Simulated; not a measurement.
# K2As2, r2SCAN: a self-consistent calculation at fixed positions

Program: an electronic-structure code (development build), plane waves with its own PAW datasets. The cell is a known structure type with other elements put in, then strained and with its atoms displaced. It was generated, and needn't be a real material.

## Input

Lengths are in Å, energies in eV and positions fractional. Keys for the starting density, mixing and convergence are left out.

```yaml
crystal:
  lattice:
    - [4.741599, -0.04472, 0.139965]
    - [-2.409529, 4.300465, -0.049977]
    - [0.199206, 0.032878, 6.735936]
  atoms:
    - { symbol: K, position: [0.0112, 0.015483, 0.0065] }
    - { symbol: K, position: [0.036908, 0.042865, 0.467605] }
    - { symbol: As, position: [0.390199, 0.663308, 0.329491] }
    - { symbol: As, position: [0.705883, 0.349281, 0.750866] }
kpoints:
  mp_grid: { grid: [5, 4, 3], shift: [0.0, 0.0, 0.0] }
magnetization:
  spin_polarized: false
scf:
  occupations: { method: fermi_dirac }
  lower_state_search: "off"
hamiltonian:
  pseudopotentials: { kind: paw }
  xc: r2scan
basis:
  ecutwfc: 500
```

## Result

- Free energy: -12811.8213 eV per cell, -3202.9553 eV per atom (its zero depends on the PAW datasets)
- Energy extrapolated to zero smearing: -12811.7125 eV per cell
- Valence electrons: 48
- k-points at the start of the run: 31
- Spin: not polarised

Electrons near each atom are the smooth valence density's integral over a sphere (radii in Å: K 1.40, As 1.40). The spheres may overlap, only waves up to 11 Å⁻¹ are summed, and the values aren't ionic charges.

| Atom | Electrons |
|---|---|
| K 1 | 7.85 |
| K 2 | 7.96 |
| As 3 | 13.76 |
| As 4 | 13.67 |

Long-wave Fourier components of the smooth valence density, as the integral over the cell of the density times exp(-iG·r), in electrons:

| h k l | d, Å | Re | Im |
|---|---|---|---|
| 0 0 1 | 6.727 | -6.45 | -0.19 |
| 0 1 0 | 4.277 | -0.78 | -1.79 |
| 1 -1 0 | 4.176 | 3.51 | 2.92 |
| 1 0 0 | 4.110 | -0.08 | 1.99 |
| 0 1 1 | 3.627 | 20.1 | -6.49 |
| 1 -1 1 | 3.625 | 19.4 | -12.4 |
| 1 0 1 | 3.598 | -12.8 | 7.48 |
| 0 1 -1 | 3.593 | -14.0 | -0.87 |
| 1 -1 -1 | 3.475 | -17.3 | 1.49 |
| 1 0 -1 | 3.422 | 21.0 | 1.20 |
| 0 0 2 | 3.363 | -6.03 | 11.0 |
| 1 -1 2 | 2.682 | 7.49 | 2.72 |
| 1 0 2 | 2.678 | 20.1 | -11.6 |
| 0 1 2 | 2.657 | 10.3 | -1.06 |

This state isn't known to be the ground state.
